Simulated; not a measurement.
# B8Li4Eu4, a composed functional: a self-consistent calculation at fixed positions

Program: an electronic-structure code (development build), plane waves with its own PAW datasets. The cell is a known structure type with other elements put in, at an estimated volume. It was generated, and needn't be a real material.

## Input

Lengths are in Å, energies in eV and positions fractional. Keys for the starting density, mixing and convergence are left out.

```yaml
crystal:
  lattice:
    - [7.603576, 0.0, 0.0]
    - [0.0, 3.620751, 0.0]
    - [0.0, 0.0, 10.185743]
  atoms:
    - { symbol: B, position: [0.23, 0.25, 0.431] }
    - { symbol: B, position: [0.27, 0.75, 0.931] }
    - { symbol: B, position: [0.73, 0.25, 0.069] }
    - { symbol: B, position: [0.77, 0.75, 0.569] }
    - { symbol: Li, position: [0.998, 0.25, 0.613] }
    - { symbol: Li, position: [0.502, 0.75, 0.113] }
    - { symbol: Li, position: [0.498, 0.25, 0.887] }
    - { symbol: Li, position: [0.002, 0.75, 0.387] }
    - { symbol: B, position: [0.664, 0.25, 0.674] }
    - { symbol: B, position: [0.836, 0.75, 0.174] }
    - { symbol: B, position: [0.164, 0.25, 0.826] }
    - { symbol: B, position: [0.336, 0.75, 0.326] }
    - { symbol: Eu, position: [0.135, 0.25, 0.136] }
    - { symbol: Eu, position: [0.365, 0.75, 0.636] }
    - { symbol: Eu, position: [0.635, 0.25, 0.364] }
    - { symbol: Eu, position: [0.865, 0.75, 0.864] }
kpoints:
  mp_grid: { grid: [3, 5, 2], shift: [0.5, 0.0, 0.0] }
magnetization:
  spin_polarized: false
scf:
  occupations: { method: gaussian, width: 0.0147 }
  lower_state_search: standard
hamiltonian:
  pseudopotentials: { kind: paw }
  xc: { exchange: r2scan, correlation: pbesol }
basis:
  ecutwfc: 500
```

## Result

- Free energy: -37210.5453 eV per cell, -2325.6591 eV per atom (its zero depends on the PAW datasets)
- Energy extrapolated to zero smearing: -37210.5449 eV per cell
- Valence electrons: 104
- k-points at the start of the run: 12
- Spin: not polarised

Electrons near each atom are the smooth valence density's integral over a sphere (radii in Å: B 1.15, Li 1.40, Eu 1.40). The spheres may overlap, only waves up to 11 Å⁻¹ are summed, and the values aren't ionic charges.

| Atom | Electrons |
|---|---|
| B 1 | 2.33 |
| B 2 | 2.33 |
| B 3 | 2.33 |
| B 4 | 2.33 |
| Li 5 | 2.75 |
| Li 6 | 2.75 |
| Li 7 | 2.75 |
| Li 8 | 2.75 |
| B 9 | 2.36 |
| B 10 | 2.36 |
| B 11 | 2.36 |
| B 12 | 2.36 |
| Eu 13 | 14.58 |
| Eu 14 | 14.58 |
| Eu 15 | 14.58 |
| Eu 16 | 14.58 |

Long-wave Fourier components of the smooth valence density, as its integral over the cell times exp(-iG·r), in electrons:

| h k l | d, Å | Re | Im |
|---|---|---|---|
| 1 0 1 | 6.093 | 18.3 | 0.00 |
| 1 0 -1 | 6.093 | 18.3 | 0.00 |
| 0 0 2 | 5.093 | -5.24 | 0.00 |
| 1 0 2 | 4.231 | -24.1 | 0.00 |
| 1 0 -2 | 4.231 | 24.1 | 0.00 |
| 2 0 0 | 3.802 | -8.14 | 0.00 |
| 2 0 1 | 3.562 | -28.1 | 0.00 |
| 2 0 -1 | 3.562 | 28.1 | 0.00 |
| 0 1 1 | 3.412 | -23.3 | 0.00 |
| 0 1 -1 | 3.412 | 23.3 | 0.00 |
| 1 1 1 | 3.113 | -16.4 | 0.00 |
| 1 1 -1 | 3.113 | -16.4 | 0.00 |
| 1 -1 1 | 3.113 | 16.4 | 0.00 |
| 1 -1 -1 | 3.113 | 16.4 | 0.00 |

This state isn't known to be the ground state.
